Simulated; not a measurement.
# C2AlNGeH5, a composed functional: a self-consistent calculation at fixed positions

Program: an electronic-structure code (development build), plane waves with its own PAW datasets. The system is an isolated atom, molecule or cluster in a periodic box.

## Input

Lengths are in Å, energies in eV and positions fractional. Keys for the starting density, mixing and convergence are left out.

```yaml
crystal:
  lattice:
    - [12.85282, 0.0, 0.0]
    - [0.0, 11.437498, 0.0]
    - [0.0, 0.0, 10.611087]
  atoms:
    - { symbol: C, position: [0.641078808, 0.50517359, 0.571362644] }
    - { symbol: Al, position: [0.509064108, 0.566430738, 0.507047718] }
    - { symbol: "N", position: [0.426512101, 0.476517815, 0.392651535] }
    - { symbol: C, position: [0.36503843, 0.396818988, 0.472445178] }
    - { symbol: Ge, position: [0.299028288, 0.312013898, 0.555499666], spin: 1.0 }
    - { symbol: H, position: [0.663820334, 0.551558675, 0.654120784] }
    - { symbol: H, position: [0.700971712, 0.511239451, 0.499966143] }
    - { symbol: H, position: [0.633282475, 0.416400476, 0.59662695] }
    - { symbol: H, position: [0.47316312, 0.687986102, 0.545026821] }
    - { symbol: H, position: [0.477730683, 0.424584305, 0.345879216] }
kpoints:
  mp_grid: { grid: [1, 1, 1], shift: [0.0, 0.0, 0.0] }
magnetization:
  spin_polarized: true
scf:
  occupations: { method: fermi_dirac }
hamiltonian:
  pseudopotentials: { kind: paw }
  xc: { exchange: r2scan, correlation: pbesol }
basis:
  ecutwfc: 500
```

## Result

- Free energy: -5817.6685 eV per cell, -581.7669 eV per atom (its zero depends on the PAW datasets)
- Energy extrapolated to zero smearing: -5817.6679 eV per cell
- Valence electrons: 35
- k-points at the start of the run: 1
- Spin: collinear
- Total spin moment of the cell: about 1.0 μB

Electrons near each atom are the smooth valence density's integral over a sphere (radii in Å: C 1.06, Al 1.40, N 1.02, Ge 1.40, H 0.66). The spheres may overlap, only waves up to 11 Å⁻¹ are summed, and the values aren't ionic charges. The spin moments are the program's own, from other spheres that don't overlap.

| Atom | Electrons | Spin moment, μB |
|---|---|---|
| C 1 | 4.57 | 0.00 |
| Al 2 | 2.58 | 0.00 |
| N 3 | 5.26 | 0.07 |
| C 4 | 4.29 | 0.14 |
| Ge 5 | 13.57 | 0.03 |
| H 6 | 0.90 | 0.00 |
| H 7 | 0.88 | 0.00 |
| H 8 | 0.92 | 0.00 |
| H 9 | 0.72 | 0.00 |
| H 10 | 0.97 | 0.00 |

Long-wave Fourier components of the smooth valence density, as its integral over the cell times exp(-iG·r), in electrons:

| h k l | d, Å | Re | Im |
|---|---|---|---|
| 1 0 0 | 12.853 | -19.5 | -13.0 |
| 0 1 0 | 11.438 | -23.2 | -14.1 |
| 0 0 1 | 10.611 | -30.1 | 3.64 |
| 1 1 0 | 8.544 | 0.94 | 8.49 |
| 1 -1 0 | 8.544 | 28.3 | -0.37 |
| 1 0 1 | 8.183 | 16.5 | 12.1 |
| 1 0 -1 | 8.183 | 16.4 | 11.6 |
| 0 1 1 | 7.779 | 22.2 | 12.0 |
| 0 1 -1 | 7.779 | 16.8 | 13.2 |
| 1 1 1 | 6.655 | 2.69 | -12.2 |
| 1 1 -1 | 6.655 | -2.18 | -3.07 |
| 1 -1 1 | 6.655 | -22.1 | 2.33 |
| 1 -1 -1 | 6.655 | -26.8 | -2.12 |
| 2 0 0 | 6.426 | -6.49 | 9.28 |

This state isn't known to be the ground state.
